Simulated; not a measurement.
# O3Li2, r2SCAN: a self-consistent calculation at fixed positions

Program: an electronic-structure code (development build), plane waves with its own PAW datasets. The cell is a known structure type with other elements put in, then strained and with its atoms displaced. It was generated, and needn't be a real material.

## Input

Lengths are in Å, energies in eV and positions fractional. Keys for the starting density, mixing and convergence are left out.

```yaml
crystal:
  lattice:
    - [3.394236, -2.5e-05, -0.00025]
    - [-1.69714, 2.941164, 0.000337]
    - [-0.000387, 0.000379, 5.271324]
  atoms:
    - { symbol: O, position: [0.271638, 0.682541, 0.616068] }
    - { symbol: O, position: [0.68356, 0.382255, 0.401115] }
    - { symbol: O, position: [0.028792, 0.024605, 0.985407] }
    - { symbol: Li, position: [0.307203, 0.660285, 0.223798] }
    - { symbol: Li, position: [0.637466, 0.332256, 0.797768] }
kpoints:
  mp_grid: { grid: [6, 6, 4], shift: [0.0, 0.0, 0.0] }
magnetization:
  spin_polarized: false
scf:
  occupations: { method: fermi_dirac, width: 0.0786 }
  lower_state_search: "off"
hamiltonian:
  pseudopotentials: { kind: paw }
  xc: r2scan
basis:
  ecutwfc: 500
```

## Result

- Free energy: -2109.2041 eV per cell, -421.8408 eV per atom (its zero depends on the PAW datasets)
- Energy extrapolated to zero smearing: -2109.1469 eV per cell
- Valence electrons: 24
- k-points at the start of the run: 76
- Spin: not polarised

Electrons near each atom are the smooth valence density's integral over a sphere (radii in Å: O 0.95, Li 1.40). The spheres may overlap, only waves up to 11 Å⁻¹ are summed, and the values aren't ionic charges.

| Atom | Electrons |
|---|---|
| O 1 | 5.24 |
| O 2 | 5.26 |
| O 3 | 5.37 |
| Li 4 | 3.00 |
| Li 5 | 3.14 |

Long-wave Fourier components of the smooth valence density, as its integral over the cell times exp(-iG·r), in electrons:

| h k l | d, Å | Re | Im |
|---|---|---|---|
| 0 0 1 | 5.271 | -1.85 | 0.89 |
| 0 1 0 | 2.941 | -2.47 | 0.27 |
| 1 -1 0 | 2.940 | -2.30 | -2.16 |
| 1 0 0 | 2.940 | 0.14 | -1.41 |
| 0 0 2 | 2.636 | 2.59 | 1.00 |
| 0 1 1 | 2.569 | 6.00 | -0.24 |
| 0 1 -1 | 2.568 | 7.74 | -2.35 |
| 1 -1 -1 | 2.568 | 7.45 | 1.67 |
| 1 0 -1 | 2.568 | 3.23 | -1.05 |
| 1 0 1 | 2.567 | 6.96 | -0.17 |
| 1 -1 1 | 2.567 | 6.36 | 0.44 |
| 0 1 2 | 1.963 | 8.92 | -1.36 |
| 0 1 -2 | 1.963 | -2.04 | -0.43 |
| 1 -1 -2 | 1.963 | -1.48 | -2.72 |

This state isn't known to be the ground state.
